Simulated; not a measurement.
# Al2TaS4, PBE: a self-consistent calculation at fixed positions

Program: an electronic-structure code (development build), plane waves with its own PAW datasets. The cell is a known structure type with other elements put in, then strained and with its atoms displaced. It was generated, and needn't be a real material.

## Input

Lengths are in Å, energies in eV and positions fractional. Keys for the starting density, mixing and convergence are left out.

```yaml
crystal:
  lattice:
    - [0.061874, 5.320375, -0.08993]
    - [5.28815, 0.061874, -0.067035]
    - [2.737674, 2.775189, -5.00923]
  atoms:
    - { symbol: Al, position: [0.488808, 0.509392, 0.986844] }
    - { symbol: Ta, position: [0.993121, 0.011577, 0.003782] }
    - { symbol: Al, position: [0.752128, 0.255118, 0.489805] }
    - { symbol: S, position: [0.380368, 0.415183, 0.747921] }
    - { symbol: S, position: [0.54865, 0.127276, 0.270321] }
    - { symbol: S, position: [0.86393, 0.843349, 0.734294] }
    - { symbol: S, position: [0.157175, 0.60439, 0.287209] }
kpoints:
  mp_grid: { grid: [4, 4, 4], shift: [0.5, 0.5, 0.5] }
magnetization:
  spin_polarized: false
scf:
  occupations: { method: methfessel_paxton, width: 0.0475 }
  lower_state_search: "off"
hamiltonian:
  pseudopotentials: { kind: paw }
  xc: pbe
basis:
  ecutwfc: 420
```

## Result

- Free energy: -14618.2850 eV per cell, -2088.3264 eV per atom (its zero depends on the PAW datasets)
- Energy extrapolated to zero smearing: -14618.2848 eV per cell
- Valence electrons: 43
- k-points at the start of the run: 32
- Spin: not polarised

Electrons near each atom are the smooth valence density's integral over a sphere (radii in Å: Al 1.40, Ta 1.40, S 1.32). The spheres may overlap, only waves up to 11 Å⁻¹ are summed, and the values aren't ionic charges.

| Atom | Electrons |
|---|---|
| Al 1 | 3.13 |
| Ta 2 | 11.13 |
| Al 3 | 2.27 |
| S 4 | 5.63 |
| S 5 | 5.51 |
| S 6 | 5.54 |
| S 7 | 5.50 |

Long-wave Fourier components of the smooth valence density, as its integral over the cell times exp(-iG·r), in electrons:

| h k l | d, Å | Re | Im |
|---|---|---|---|
| 0 0 1 | 4.928 | 7.69 | -0.08 |
| 1 0 1 | 4.746 | 5.30 | 0.36 |
| 0 1 1 | 4.707 | 6.22 | -1.07 |
| 1 0 0 | 4.615 | 5.93 | -0.27 |
| 0 1 0 | 4.611 | 6.17 | -1.06 |
| 1 1 1 | 3.792 | 8.21 | -0.60 |
| 1 -1 0 | 3.707 | 8.56 | 0.84 |
| 1 1 2 | 3.067 | 7.38 | -10.7 |
| 1 -1 1 | 2.971 | 7.26 | 10.6 |
| 1 -1 -1 | 2.954 | 8.42 | -8.88 |
| 1 1 0 | 2.946 | 6.31 | 9.66 |
| 1 0 2 | 2.837 | 7.93 | 0.86 |
| 0 1 2 | 2.822 | 6.63 | -2.06 |
| 0 1 -1 | 2.760 | 6.70 | 0.18 |

This state isn't known to be the ground state.
